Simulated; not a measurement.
# NaBeH3TlTb, PBE: a self-consistent calculation at fixed positions

Program: an electronic-structure code (development build), plane waves with its own PAW datasets. The cell is a stack of two films. It was generated, and needn't be a real material.

## Input

Lengths are in Å, energies in eV and positions fractional. Keys for the starting density, mixing and convergence are left out.

```yaml
crystal:
  lattice:
    - [3.435112, 0.048218, 0.068257]
    - [0.048218, 3.475801, 0.022742]
    - [0.150591, 0.050174, 7.829055]
  atoms:
    - { symbol: Na, position: [0.574816, 0.262914, 0.258903] }
    - { symbol: Be, position: [0.088142, 0.754931, 0.097237] }
    - { symbol: H, position: [0.052094, 0.731417, 0.264949] }
    - { symbol: H, position: [0.581743, 0.715745, 0.09087] }
    - { symbol: H, position: [0.066616, 0.250941, 0.087115] }
    - { symbol: Tl, position: [0.987706, 0.032516, 0.816671] }
    - { symbol: Tb, position: [0.456683, 0.571849, 0.527282] }
kpoints:
  mp_grid: { grid: [5, 5, 3], shift: [0.5, 0.5, 0.5] }
magnetization:
  spin_polarized: false
scf:
  occupations: { method: fermi_dirac }
  lower_state_search: "off"
hamiltonian:
  pseudopotentials: { kind: paw }
  xc: pbe
basis:
  ecutwfc: 420
```

## Result

- Free energy: -23007.3039 eV per cell, -3286.7577 eV per atom (its zero depends on the PAW datasets)
- Energy extrapolated to zero smearing: -23006.8896 eV per cell
- Valence electrons: 46
- k-points at the start of the run: 38
- Spin: not polarised

Electrons near each atom are the smooth valence density's integral over a sphere (radii in Å: Na 1.40, Be 1.31, H 0.66, Tl 1.40, Tb 1.40). The spheres may overlap, only waves up to 11 Å⁻¹ are summed, and the values aren't ionic charges.

| Atom | Electrons |
|---|---|
| Na 1 | 8.65 |
| Be 2 | 2.31 |
| H 3 | 0.74 |
| H 4 | 0.67 |
| H 5 | 0.67 |
| Tl 6 | 11.37 |
| Tb 7 | 16.99 |

Long-wave Fourier components of the smooth valence density, as its integral over the cell times exp(-iG·r), in electrons:

| h k l | d, Å | Re | Im |
|---|---|---|---|
| 0 0 1 | 7.824 | -9.92 | 2.31 |
| 0 0 2 | 3.912 | 0.16 | 0.34 |
| 0 1 0 | 3.475 | -4.56 | -1.46 |
| 1 0 0 | 3.432 | -9.23 | -0.27 |
| 0 1 1 | 3.190 | 8.43 | 0.52 |
| 1 0 1 | 3.189 | 17.9 | 12.8 |
| 0 1 -1 | 3.161 | 18.6 | -10.3 |
| 1 0 -1 | 3.099 | 12.2 | -6.47 |
| 1 0 2 | 2.631 | -10.1 | 1.36 |
| 0 1 2 | 2.614 | -8.85 | 18.0 |
| 0 0 3 | 2.608 | -13.8 | 8.50 |
| 0 1 -2 | 2.582 | -15.2 | 3.27 |
| 1 0 -2 | 2.532 | -6.47 | -12.1 |
| 1 1 0 | 2.476 | 18.2 | 2.41 |

This state isn't known to be the ground state.
